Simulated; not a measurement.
# Re2Sn2Si2, r2SCAN: a self-consistent calculation at fixed positions

Program: an electronic-structure code (development build), plane waves with its own PAW datasets. The cell is a known structure type with other elements put in, at an estimated volume. It was generated, and needn't be a real material.

## Input

Lengths are in Å, energies in eV and positions fractional. Keys for the starting density, mixing and convergence are left out.

```yaml
crystal:
  lattice:
    - [3.337746, 0.0, 0.0]
    - [0.0, 3.337746, 0.0]
    - [0.0, 0.0, 8.415944]
  atoms:
    - { symbol: Re, position: [0.75, 0.75, 0.73063] }
    - { symbol: Re, position: [0.25, 0.25, 0.26937] }
    - { symbol: Sn, position: [0.25, 0.25, 0.9146] }
    - { symbol: Sn, position: [0.75, 0.75, 0.0854] }
    - { symbol: Si, position: [0.75, 0.75, 0.4152] }
    - { symbol: Si, position: [0.25, 0.25, 0.5848] }
kpoints:
  mp_grid: { grid: [5, 5, 2], shift: [0.5, 0.5, 0.5] }
magnetization:
  spin_polarized: false
scf:
  occupations: { method: fermi_dirac, width: 0.0533 }
  lower_state_search: "off"
hamiltonian:
  pseudopotentials: { kind: paw }
  xc: r2scan
basis:
  ecutwfc: 500
```

## Result

- Free energy: -35114.4947 eV per cell, -5852.4158 eV per atom (its zero depends on the PAW datasets)
- Energy extrapolated to zero smearing: -35114.4756 eV per cell
- Valence electrons: 66
- k-points at the start of the run: 6
- Spin: not polarised

Electrons near each atom are the smooth valence density's integral over a sphere (radii in Å: Re 1.40, Sn 1.40, Si 1.40). The spheres may overlap, only waves up to 11 Å⁻¹ are summed, and the values aren't ionic charges.

| Atom | Electrons |
|---|---|
| Re 1 | 13.76 |
| Re 2 | 13.76 |
| Sn 3 | 12.72 |
| Sn 4 | 12.72 |
| Si 5 | 3.56 |
| Si 6 | 3.56 |

Long-wave Fourier components of the smooth valence density, as its integral over the cell times exp(-iG·r), in electrons:

| h k l | d, Å | Re | Im |
|---|---|---|---|
| 0 0 1 | 8.416 | 12.9 | 0.00 |
| 0 0 2 | 4.208 | -9.32 | 0.00 |
| 0 1 1 | 3.103 | -7.28 | 0.00 |
| 0 1 -1 | 3.103 | 7.28 | 0.00 |
| 1 0 1 | 3.103 | -7.28 | 0.00 |
| 1 0 -1 | 3.103 | 7.28 | 0.00 |
| 0 0 3 | 2.805 | 5.02 | 0.00 |
| 0 1 2 | 2.615 | 14.9 | 0.00 |
| 0 1 -2 | 2.615 | -14.9 | 0.00 |
| 1 0 2 | 2.615 | 14.9 | 0.00 |
| 1 0 -2 | 2.615 | -14.9 | 0.00 |
| 1 1 0 | 2.360 | -25.6 | 0.00 |
| 1 -1 0 | 2.360 | 25.6 | 0.00 |
| 1 1 1 | 2.272 | -8.73 | 0.00 |

This state isn't known to be the ground state.
